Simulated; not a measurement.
# Bi2Mn2O6, r2SCAN: a self-consistent calculation at fixed positions

Program: an electronic-structure code (development build), plane waves with its own PAW datasets. The cell is a known structure type with other elements put in, at an estimated volume. It was generated, and needn't be a real material.

## Input

Lengths are in Å, energies in eV and positions fractional. Keys for the starting density, mixing and convergence are left out.

```yaml
crystal:
  lattice:
    - [5.69227175, 0.0, 0.0]
    - [-2.84613587, 4.92965587, 0.0]
    - [0.0, -3.28643355, 4.7240445]
  atoms:
    - { symbol: Bi, position: [0.0, 0.0, 0.0] }
    - { symbol: Bi, position: [0.5, 0.0, 0.5] }
    - { symbol: Mn, position: [0.22155, 0.4431, 0.66465], spin: 4.5 }
    - { symbol: Mn, position: [0.72155, 0.4431, 0.16465], spin: 4.5 }
    - { symbol: O, position: [0.40199, 0.92428, 0.86017] }
    - { symbol: O, position: [0.93589, 0.33788, 0.86017] }
    - { symbol: O, position: [0.52229, 0.45818, 0.86017] }
    - { symbol: O, position: [0.43589, 0.45818, 0.36017] }
    - { symbol: O, position: [0.02229, 0.92428, 0.36017] }
    - { symbol: O, position: [0.90199, 0.33788, 0.36017] }
kpoints:
  mp_grid: { grid: [4, 5, 4], shift: [0.0, 0.0, 0.0] }
magnetization:
  spin_polarized: true
  magnetic_field: 3.67
scf:
  occupations: { method: tetrahedron }
hamiltonian:
  pseudopotentials: { kind: paw }
  xc: r2scan
basis:
  ecutwfc: 500
```

## Result

- Free energy: -36042.3624 eV per cell, -3604.2362 eV per atom (its zero depends on the PAW datasets)
- Valence electrons: 96
- k-points at the start of the run: 42
- Spin: collinear
- Total spin moment of the cell: about 8.0 μB

Electrons near each atom are the smooth valence density's integral over a sphere (radii in Å: Bi 1.40, Mn 1.40, O 0.95). The spheres may overlap, only waves up to 11 Å⁻¹ are summed, and the values aren't ionic charges. The spin moments are the program's own, from other spheres that don't overlap.

| Atom | Electrons | Spin moment, μB |
|---|---|---|
| Bi 1 | 12.53 | 0.01 |
| Bi 2 | 12.53 | 0.01 |
| Mn 3 | 14.60 | 3.46 |
| Mn 4 | 14.60 | 3.46 |
| O 5 | 5.66 | 0.00 |
| O 6 | 5.66 | 0.00 |
| O 7 | 5.67 | 0.00 |
| O 8 | 5.67 | 0.00 |
| O 9 | 5.67 | 0.00 |
| O 10 | 5.66 | 0.00 |

Long-wave Fourier components of the smooth valence density, as the integral over the cell of the density times exp(-iG·r), in electrons:

| h k l | d, Å | Re | Im |
|---|---|---|---|
| 1 0 -1 | 4.047 | -8.33 | 15.0 |
| 1 -1 1 | 4.047 | -8.33 | -15.0 |
| 0 1 0 | 4.047 | -8.33 | -15.0 |
| 0 1 -2 | 2.877 | 25.4 | -6.96 |
| 1 0 1 | 2.877 | 25.4 | 6.96 |
| 1 -1 -1 | 2.877 | 25.4 | -6.96 |
| 2 -1 0 | 2.846 | 25.0 | 0.00 |
| 1 1 -1 | 2.846 | 25.0 | 0.00 |
| 1 -2 1 | 2.846 | 24.9 | 0.00 |
| 1 1 0 | 2.438 | 8.37 | -6.87 |
| 1 1 -2 | 2.438 | -8.37 | -6.87 |
| 1 -2 2 | 2.438 | 8.37 | -6.88 |
| 2 -1 1 | 2.438 | -8.37 | 6.87 |
| 2 -1 -1 | 2.438 | 8.37 | 6.87 |

This state isn't known to be the ground state.
